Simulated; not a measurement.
# Se2O6Pb2, a composed functional: a self-consistent calculation at fixed positions

Program: an electronic-structure code (development build), plane waves with its own PAW datasets. The cell is a slab in vacuum. It was generated, and needn't be a real material.

## Input

Lengths are in Å, energies in eV and positions fractional. Keys for the starting density, mixing and convergence are left out.

```yaml
crystal:
  lattice:
    - [4.414233, 0.0, 0.0]
    - [1.819223, 6.316027, 0.0]
    - [0.0, 0.0, 21.18103402]
  atoms:
    - { symbol: Se, position: [0.586425, 0.332651, 0.40193746] }
    - { symbol: Se, position: [0.436695, 0.661078, 0.52934807] }
    - { symbol: O, position: [0.317949, 0.824946, 0.47391586] }
    - { symbol: O, position: [0.704008, 0.168892, 0.59869759] }
    - { symbol: O, position: [0.713726, 0.173678, 0.45671754] }
    - { symbol: O, position: [0.326224, 0.818383, 0.58411763] }
    - { symbol: Pb, position: [0.141723, 0.205453, 0.53062999] }
    - { symbol: Pb, position: [0.857153, 0.801193, 0.40136743] }
    - { symbol: O, position: [0.822472, 0.621466, 0.53093143] }
    - { symbol: O, position: [0.179361, 0.371727, 0.40130241] }
kpoints:
  mp_grid: { grid: [4, 3, 1], shift: [0.5, 0.5, 0.0] }
magnetization:
  spin_polarized: false
scf:
  occupations: { method: fermi_dirac }
  lower_state_search: "off"
hamiltonian:
  pseudopotentials: { kind: paw }
  xc: { exchange: rpw86, correlation: none }
efield:
  axis: 3
  dipole_correction: true
  amplitude: 0.028
basis:
  ecutwfc: 420
```

## Result

- Free energy: -38002.6129 eV per cell, -3800.2613 eV per atom (its zero depends on the PAW datasets)
- Energy extrapolated to zero smearing: -38002.4407 eV per cell
- Valence electrons: 96
- k-points at the start of the run: 6
- Spin: not polarised

Electrons near each atom are the smooth valence density's integral over a sphere (radii in Å: Se 1.40, O 0.95, Pb 1.40). The spheres may overlap, only waves up to 11 Å⁻¹ are summed, and the values aren't ionic charges.

| Atom | Electrons |
|---|---|
| Se 1 | 16.53 |
| Se 2 | 18.14 |
| O 3 | 5.90 |
| O 4 | 5.24 |
| O 5 | 5.91 |
| O 6 | 5.88 |
| Pb 7 | 11.71 |
| Pb 8 | 11.69 |
| O 9 | 5.76 |
| O 10 | 5.65 |

Long-wave Fourier components of the smooth valence density, as its integral over the cell times exp(-iG·r), in electrons:

| h k l | d, Å | Re | Im |
|---|---|---|---|
| 0 0 1 | 21.181 | -85.5 | -9.86 |
| 0 0 2 | 10.591 | 58.3 | 13.8 |
| 0 0 3 | 7.060 | -25.3 | -9.35 |
| 0 1 0 | 6.316 | -5.44 | -0.49 |
| 0 1 1 | 6.053 | 0.52 | 3.60 |
| 0 1 -1 | 6.053 | 9.29 | -5.23 |
| 0 1 2 | 5.425 | 4.28 | -2.19 |
| 0 1 -2 | 5.425 | -11.3 | 10.5 |
| 0 0 4 | 5.295 | -2.14 | -1.76 |
| 0 1 3 | 4.707 | -7.65 | -3.62 |
| 0 1 -3 | 4.707 | 11.3 | -12.4 |
| 1 0 0 | 4.242 | -12.9 | 2.44 |
| 0 0 5 | 4.236 | 16.5 | 14.8 |
| 1 0 1 | 4.159 | 18.6 | -0.86 |

This state isn't known to be the ground state.
